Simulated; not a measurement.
# Cl2O2Cd, r2SCAN: a self-consistent calculation at fixed positions

Program: an electronic-structure code (development build), plane waves with its own PAW datasets. The cell is a crystal's, with a point defect. It was generated, and needn't be a real material.

## Input

Lengths are in Å, energies in eV and positions fractional. Keys for the starting density, mixing and convergence are left out.

```yaml
crystal:
  lattice:
    - [4.095014, -0.015569, 0.144939]
    - [-0.015569, 3.899546, 0.008684]
    - [0.245672, 0.01472, 6.666097]
  atoms:
    - { symbol: Cl, position: [0.972906, 0.52974, 0.647333] }
    - { symbol: Cl, position: [0.516651, 0.972162, 0.36575] }
    - { symbol: O, position: [0.976121, 0.017905, 0.002829] }
    - { symbol: O, position: [0.504302, 0.532301, 0.99912] }
    - { symbol: Cd, position: [0.990867, 0.488037, 0.181562] }
kpoints:
  mp_grid: { grid: [5, 5, 3], shift: [0.0, 0.5, 0.0] }
magnetization:
  spin_polarized: false
scf:
  occupations: { method: fermi_dirac }
  lower_state_search: "off"
hamiltonian:
  pseudopotentials: { kind: paw }
  xc: r2scan
basis:
  ecutwfc: 500
```

## Result

- Free energy: -11563.6888 eV per cell, -2312.7378 eV per atom (its zero depends on the PAW datasets)
- Energy extrapolated to zero smearing: -11563.5025 eV per cell
- Valence electrons: 46
- k-points at the start of the run: 38
- Spin: not polarised

Electrons near each atom are the smooth valence density's integral over a sphere (radii in Å: Cl 1.28, O 0.95, Cd 1.40). The spheres may overlap, only waves up to 11 Å⁻¹ are summed, and the values aren't ionic charges.

| Atom | Electrons |
|---|---|
| Cl 1 | 5.87 |
| Cl 2 | 6.00 |
| O 3 | 5.26 |
| O 4 | 5.21 |
| Cd 5 | 18.47 |

Long-wave Fourier components of the smooth valence density, as its integral over the cell times exp(-iG·r), in electrons:

| h k l | d, Å | Re | Im |
|---|---|---|---|
| 0 0 1 | 6.653 | 11.2 | -16.0 |
| 1 0 0 | 4.087 | 15.5 | 3.10 |
| 0 1 0 | 3.899 | -15.1 | 0.93 |
| 1 0 1 | 3.600 | 6.99 | -6.62 |
| 1 0 -1 | 3.375 | 5.64 | 7.52 |
| 0 1 1 | 3.371 | -7.18 | 5.96 |
| 0 1 -1 | 3.357 | -5.05 | -7.82 |
| 0 0 2 | 3.327 | -1.65 | -10.8 |
| 1 -1 0 | 2.833 | -10.7 | 1.83 |
| 1 1 0 | 2.810 | -10.7 | -2.64 |
| 1 0 2 | 2.676 | -7.76 | -15.0 |
| 1 -1 1 | 2.651 | 7.40 | 12.9 |
| 1 1 1 | 2.639 | 4.48 | 9.55 |
| 1 -1 -1 | 2.564 | 4.11 | -8.95 |

This state isn't known to be the ground state.
